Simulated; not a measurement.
# O6Cr2, PBEsol with spin-orbit coupling: a self-consistent calculation at fixed positions

Program: an electronic-structure code (development build), plane waves with its own PAW datasets. The cell is strained, with displaced atoms. It was generated, and needn't be a real material.

## Input

Lengths are in Å, energies in eV and positions fractional. Keys for the starting density, mixing and convergence are left out.

```yaml
crystal:
  lattice:
    - [2.45252737, 4.38625405, 0.00325132]
    - [2.45703588, -4.38877728, -0.00065496]
    - [-0.00311357, -0.00262168, -5.8825589]
  atoms:
    - { symbol: O, position: [0.13298563, 0.45204657, 0.73537129] }
    - { symbol: O, position: [0.47219555, 0.16009697, 0.27541388] }
    - { symbol: Cr, position: [0.89499487, 0.10039788, 0.74078262], spin: 3, spin_axis: [-0.00053, -0.00045, -1.0] }
    - { symbol: Cr, position: [0.09354193, 0.90571386, 0.26003004], spin: 3, spin_axis: [-0.00053, -0.00045, -1.0] }
    - { symbol: O, position: [0.89672464, 0.89719286, 0.97726954] }
    - { symbol: O, position: [0.90458817, 0.87566052, 0.48352706] }
    - { symbol: O, position: [0.6626087, 0.20787976, 0.7412372] }
    - { symbol: O, position: [0.19580531, 0.64667028, 0.22739295] }
kpoints:
  mp_grid: { grid: [4, 4, 3], shift: [0.0, 0.0, 0.0] }
magnetization:
  noncollinear: true
  spin_orbit: true
scf:
  occupations: { method: methfessel_paxton, width: 0.2035 }
hamiltonian:
  pseudopotentials: { kind: paw_fr }
  xc: pbesol
basis:
  ecutwfc: 420
```

## Result

- Free energy: -10057.9952 eV per cell, -1257.2494 eV per atom (its zero depends on the PAW datasets)
- Energy extrapolated to zero smearing: -10057.9952 eV per cell
- Valence electrons: 64
- k-points at the start of the run: 48
- Spin: spinor wavefunctions, with every site's spin moment under 0.01 μB

Electrons near each atom are the smooth valence density's integral over a sphere (radii in Å: O 0.95, Cr 1.40). The spheres may overlap, only waves up to 11 Å⁻¹ are summed, and the values aren't ionic charges.

| Atom | Electrons |
|---|---|
| O 1 | 5.72 |
| O 2 | 5.54 |
| Cr 3 | 16.83 |
| Cr 4 | 16.29 |
| O 5 | 5.65 |
| O 6 | 5.81 |
| O 7 | 5.74 |
| O 8 | 5.55 |

Long-wave Fourier components of the smooth valence density, as its integral over the cell times exp(-iG·r), in electrons:

| h k l | d, Å | Re | Im |
|---|---|---|---|
| 0 0 1 | 5.883 | -2.35 | 0.26 |
| 1 -1 0 | 4.388 | 3.44 | -0.55 |
| 0 1 0 | 4.286 | 21.7 | -0.34 |
| 1 0 0 | 4.283 | 23.5 | 1.45 |
| 1 -1 -1 | 3.518 | 24.6 | 2.63 |
| 1 -1 1 | 3.515 | -25.1 | 0.46 |
| 0 1 -1 | 3.465 | -18.1 | 4.04 |
| 1 0 -1 | 3.465 | 17.2 | -3.72 |
| 0 1 1 | 3.463 | 16.1 | -1.89 |
| 1 0 1 | 3.460 | -17.8 | 3.32 |
| 0 0 2 | 2.941 | -26.3 | 1.21 |
| 1 -2 0 | 2.514 | 6.57 | -14.2 |
| 2 -1 0 | 2.512 | 6.83 | 11.9 |
| 1 1 0 | 2.455 | 16.5 | 18.0 |

This state isn't known to be the ground state.
